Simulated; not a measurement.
# RuNaS2, r2SCAN with spin-orbit coupling: a self-consistent calculation at fixed positions

Program: an electronic-structure code (development build), plane waves with its own PAW datasets. The cell is a known structure type with other elements put in, at an estimated volume. It was generated, and needn't be a real material.

## Input

Lengths are in Å, energies in eV and positions fractional. Keys for the starting density, mixing and convergence are left out.

```yaml
crystal:
  lattice:
    - [1.713627, 2.968088, 0.0]
    - [-1.713627, 2.968088, 0.0]
    - [0.0, -1.978722, 6.242306]
  atoms:
    - { symbol: Ru, position: [0.5, 0.5, 0.5], spin: 2, spin_axis: [0.0, -0.30217, 0.95325] }
    - { symbol: Na, position: [0.0, 0.0, 0.0] }
    - { symbol: S, position: [0.235, 0.235, 0.705] }
    - { symbol: S, position: [0.765, 0.765, 0.295] }
kpoints:
  mp_grid: { grid: [6, 6, 3], shift: [0.0, 0.0, 0.5] }
magnetization:
  noncollinear: true
  spin_orbit: true
scf:
  occupations: { method: fermi_dirac }
hamiltonian:
  pseudopotentials: { kind: paw_fr }
  xc: r2scan
basis:
  ecutwfc: 500
```

## Result

- Free energy: -9186.6169 eV per cell, -2296.6542 eV per atom (its zero depends on the PAW datasets)
- Energy extrapolated to zero smearing: -9186.5775 eV per cell
- Valence electrons: 37
- k-points at the start of the run: 34
- Spin: spinor wavefunctions
- Total spin moment of the cell: about (0.0, -0.3, 0.9) μB

Electrons near each atom are the smooth valence density's integral over a sphere (radii in Å: Ru 1.40, Na 1.40, S 1.32). The spheres may overlap, only waves up to 11 Å⁻¹ are summed, and the values aren't ionic charges. The spin moments are the program's own, under a smooth weight round each atom that overlaps its neighbours', so an atom can show some of a neighbour's spin and they needn't add up to the total.

| Atom | Electrons | Spin moment (x, y, z), μB |
|---|---|---|
| Ru 1 | 15.48 | 0.00, -0.20, 0.63 |
| Na 2 | 8.44 | 0.00, 0.00, 0.01 |
| S 3 | 5.65 | 0.00, -0.03, 0.09 |
| S 4 | 5.65 | 0.00, -0.03, 0.09 |

Long-wave Fourier components of the smooth valence density, as its integral over the cell times exp(-iG·r), in electrons:

| h k l | d, Å | Re | Im |
|---|---|---|---|
| 0 0 1 | 6.242 | -8.66 | 0.00 |
| 0 0 2 | 3.121 | 11.9 | 0.00 |
| 0 1 0 | 2.932 | -2.41 | 0.00 |
| 1 0 0 | 2.932 | -2.41 | 0.00 |
| 1 1 -1 | 2.932 | -2.41 | 0.00 |
| 0 1 -1 | 2.829 | 10.9 | 0.00 |
| 1 0 -1 | 2.829 | 10.9 | 0.00 |
| 1 1 0 | 2.829 | 10.9 | 0.00 |
| 0 1 1 | 2.507 | 17.5 | 0.00 |
| 1 0 1 | 2.507 | 17.5 | 0.00 |
| 1 1 -2 | 2.507 | 17.5 | 0.00 |
| 1 1 1 | 2.326 | -0.10 | 0.00 |
| 0 1 -2 | 2.326 | -0.10 | 0.00 |
| 1 0 -2 | 2.326 | -0.10 | 0.00 |

This state isn't known to be the ground state.
